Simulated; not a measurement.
# As2Ge2, r2SCAN: a self-consistent calculation at fixed positions

Program: an electronic-structure code (development build), plane waves with its own PAW datasets. The cell is strained, with displaced atoms. It was generated, and needn't be a real material.

## Input

Lengths are in Å, energies in eV and positions fractional. Keys for the starting density, mixing and convergence are left out.

```yaml
crystal:
  lattice:
    - [-1.766343, 1.861547, 2.809704]
    - [3.575414, -0.038543, 0.051771]
    - [1.689256, 5.433236, -2.762362]
  atoms:
    - { symbol: As, position: [0.105459, 0.379273, 0.306352] }
    - { symbol: As, position: [0.636216, 0.417528, 0.784799] }
    - { symbol: Ge, position: [0.012372, 0.995477, 0.007518] }
    - { symbol: Ge, position: [0.474826, 0.939148, 0.526947] }
kpoints:
  mp_grid: { grid: [5, 6, 3], shift: [0.0, 0.0, 0.0] }
magnetization:
  spin_polarized: false
scf:
  occupations: { method: fermi_dirac }
  lower_state_search: "off"
hamiltonian:
  pseudopotentials: { kind: paw }
  xc: r2scan
basis:
  ecutwfc: 500
```

## Result

- Free energy: -18334.2770 eV per cell, -4583.5693 eV per atom (its zero depends on the PAW datasets)
- Energy extrapolated to zero smearing: -18334.2604 eV per cell
- Valence electrons: 58
- k-points at the start of the run: 46
- Spin: not polarised

Electrons near each atom are the smooth valence density's integral over a sphere (radii in Å: As 1.40, Ge 1.40). The spheres may overlap, only waves up to 11 Å⁻¹ are summed, and the values aren't ionic charges.

| Atom | Electrons |
|---|---|
| As 1 | 14.25 |
| As 2 | 14.34 |
| Ge 3 | 13.02 |
| Ge 4 | 13.13 |

Long-wave Fourier components of the smooth valence density, as the integral over the cell of the density times exp(-iG·r), in electrons:

| h k l | d, Å | Re | Im |
|---|---|---|---|
| 0 0 1 | 6.089 | -1.58 | 2.02 |
| 1 0 0 | 3.363 | 1.52 | -0.89 |
| 1 -1 0 | 3.095 | 0.67 | 1.21 |
| 0 1 1 | 3.088 | -0.80 | -2.63 |
| 1 0 1 | 3.082 | 1.80 | -11.6 |
| 0 1 0 | 3.060 | 2.55 | -8.15 |
| 0 0 2 | 3.044 | 1.94 | 6.76 |
| 1 -1 -1 | 2.981 | 1.25 | -9.96 |
| 1 0 -1 | 2.823 | 26.8 | 19.7 |
| 1 -1 1 | 2.580 | 34.7 | -6.75 |
| 0 1 2 | 2.525 | 35.1 | 0.98 |
| 0 1 -1 | 2.479 | 3.21 | -1.24 |
| 1 -1 -2 | 2.393 | 1.43 | 0.24 |
| 1 0 2 | 2.383 | 0.66 | 0.23 |

This state isn't known to be the ground state.
